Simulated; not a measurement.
# O2H2Na2, PBE: a self-consistent calculation at fixed positions

Program: an electronic-structure code (development build), plane waves with its own PAW datasets. The cell matches entry 2310820 of the Crystallography Open Database, at 0.982 times its volume per atom.

## Input

Lengths are in Å, energies in eV and positions fractional. Keys for the starting density, mixing and convergence are left out.

```yaml
crystal:
  lattice:
    - [3.324934, 0.0, 0.0]
    - [0.0, 3.424334, 0.0]
    - [1.267839, 0.0, 5.682656]
  atoms:
    - { symbol: O, position: [0.164, 0.25, 0.236] }
    - { symbol: O, position: [0.836, 0.75, 0.764] }
    - { symbol: H, position: [0.073, 0.25, 0.389] }
    - { symbol: H, position: [0.927, 0.75, 0.611] }
    - { symbol: Na, position: [0.32, 0.25, 0.821] }
    - { symbol: Na, position: [0.68, 0.75, 0.179] }
kpoints:
  mp_grid: { grid: [6, 5, 3], shift: [0.5, 0.5, 0.0] }
magnetization:
  spin_polarized: false
scf:
  occupations: { method: fermi_dirac }
  lower_state_search: "off"
hamiltonian:
  pseudopotentials: { kind: paw }
  xc: pbe
basis:
  ecutwfc: 420
```

## Result

- Free energy: -4141.8674 eV per cell, -690.3112 eV per atom (its zero depends on the PAW datasets)
- Energy extrapolated to zero smearing: -4141.8674 eV per cell
- Valence electrons: 32
- k-points at the start of the run: 27
- Spin: not polarised

Electrons near each atom are the smooth valence density's integral over a sphere (radii in Å: O 0.95, H 0.66, Na 1.40). The spheres may overlap, only waves up to 11 Å⁻¹ are summed, and the values aren't ionic charges.

| Atom | Electrons |
|---|---|
| O 1 | 5.92 |
| O 2 | 5.92 |
| H 3 | 1.35 |
| H 4 | 1.35 |
| Na 5 | 8.40 |
| Na 6 | 8.40 |

Long-wave Fourier components of the smooth valence density, as its integral over the cell times exp(-iG·r), in electrons:

| h k l | d, Å | Re | Im |
|---|---|---|---|
| 0 0 1 | 5.683 | 6.79 | 0.00 |
| 1 0 0 | 3.245 | 0.13 | 0.00 |
| 1 0 1 | 3.126 | -0.12 | 0.00 |
| 0 1 1 | 2.933 | 2.20 | 0.00 |
| 0 1 -1 | 2.933 | -2.20 | 0.00 |
| 0 0 2 | 2.841 | -17.1 | 0.00 |
| 1 0 -1 | 2.586 | -5.43 | 0.00 |
| 1 0 2 | 2.414 | 7.22 | 0.00 |
| 1 1 0 | 2.356 | -17.5 | 0.00 |
| 1 -1 0 | 2.356 | 17.5 | 0.00 |
| 1 1 1 | 2.309 | -13.5 | 0.00 |
| 1 -1 1 | 2.309 | 13.5 | 0.00 |
| 0 1 2 | 2.187 | 8.46 | 0.00 |
| 0 1 -2 | 2.187 | -8.46 | 0.00 |

This state isn't known to be the ground state.
